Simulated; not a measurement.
# CH3, PBE: a self-consistent calculation at fixed positions

Program: an electronic-structure code (development build), plane waves with its own PAW datasets. The system is an isolated atom, molecule or cluster in a periodic box.

## Input

Lengths are in Å, energies in eV and positions fractional. Keys for the starting density, mixing and convergence are left out.

```yaml
crystal:
  lattice:
    - [11.007022, 0.0, 0.0]
    - [0.0, 10.846833, 0.0]
    - [0.0, 0.0, 11.333531]
  atoms:
    - { symbol: C, position: [0.47861353, 0.52237774, 0.511742509], spin: 1.0 }
    - { symbol: H, position: [0.56461522, 0.555931227, 0.494484379] }
    - { symbol: H, position: [0.486613075, 0.444068773, 0.570144076] }
    - { symbol: H, position: [0.43538478, 0.490706538, 0.429855924] }
kpoints:
  mp_grid: { grid: [1, 1, 1], shift: [0.0, 0.0, 0.0] }
magnetization:
  spin_polarized: true
scf:
  occupations: { method: gaussian, width: 0.0221 }
hamiltonian:
  pseudopotentials: { kind: paw }
  xc: pbe
basis:
  ecutwfc: 420
```

## Result

- Free energy: -296.9331 eV per cell, -74.2333 eV per atom (its zero depends on the PAW datasets)
- Energy extrapolated to zero smearing: -296.9331 eV per cell
- Valence electrons: 7
- k-points at the start of the run: 1
- Spin: collinear
- Total spin moment of the cell: about 1.0 μB

Electrons near each atom are the smooth valence density's integral over a sphere (radii in Å: C 1.06, H 0.66). The spheres may overlap, only waves up to 11 Å⁻¹ are summed, and the values aren't ionic charges. The spin moments are the program's own, from other spheres that don't overlap.

| Atom | Electrons | Spin moment, μB |
|---|---|---|
| C 1 | 4.24 | 0.16 |
| H 2 | 0.94 | 0.00 |
| H 3 | 0.88 | 0.00 |
| H 4 | 0.86 | 0.00 |

Long-wave Fourier components of the smooth valence density, as its integral over the cell times exp(-iG·r), in electrons:

| h k l | d, Å | Re | Im |
|---|---|---|---|
| 0 0 1 | 11.334 | -6.56 | 0.28 |
| 1 0 0 | 11.007 | -6.54 | -0.63 |
| 0 1 0 | 10.847 | -6.56 | 0.53 |
| 1 0 1 | 7.896 | 6.08 | 0.28 |
| 1 0 -1 | 7.896 | 6.19 | 0.85 |
| 0 1 1 | 7.836 | 6.23 | -0.77 |
| 0 1 -1 | 7.836 | 6.09 | -0.29 |
| 1 1 0 | 7.726 | 6.06 | 0.13 |
| 1 -1 0 | 7.726 | 6.22 | 1.09 |
| 1 1 1 | 6.384 | -5.70 | 0.19 |
| 1 1 -1 | 6.384 | -5.68 | -0.32 |
| 1 -1 1 | 6.384 | -5.71 | -0.78 |
| 1 -1 -1 | 6.384 | -5.97 | -1.28 |
| 0 0 2 | 5.667 | 5.41 | -0.47 |

This state isn't known to be the ground state.
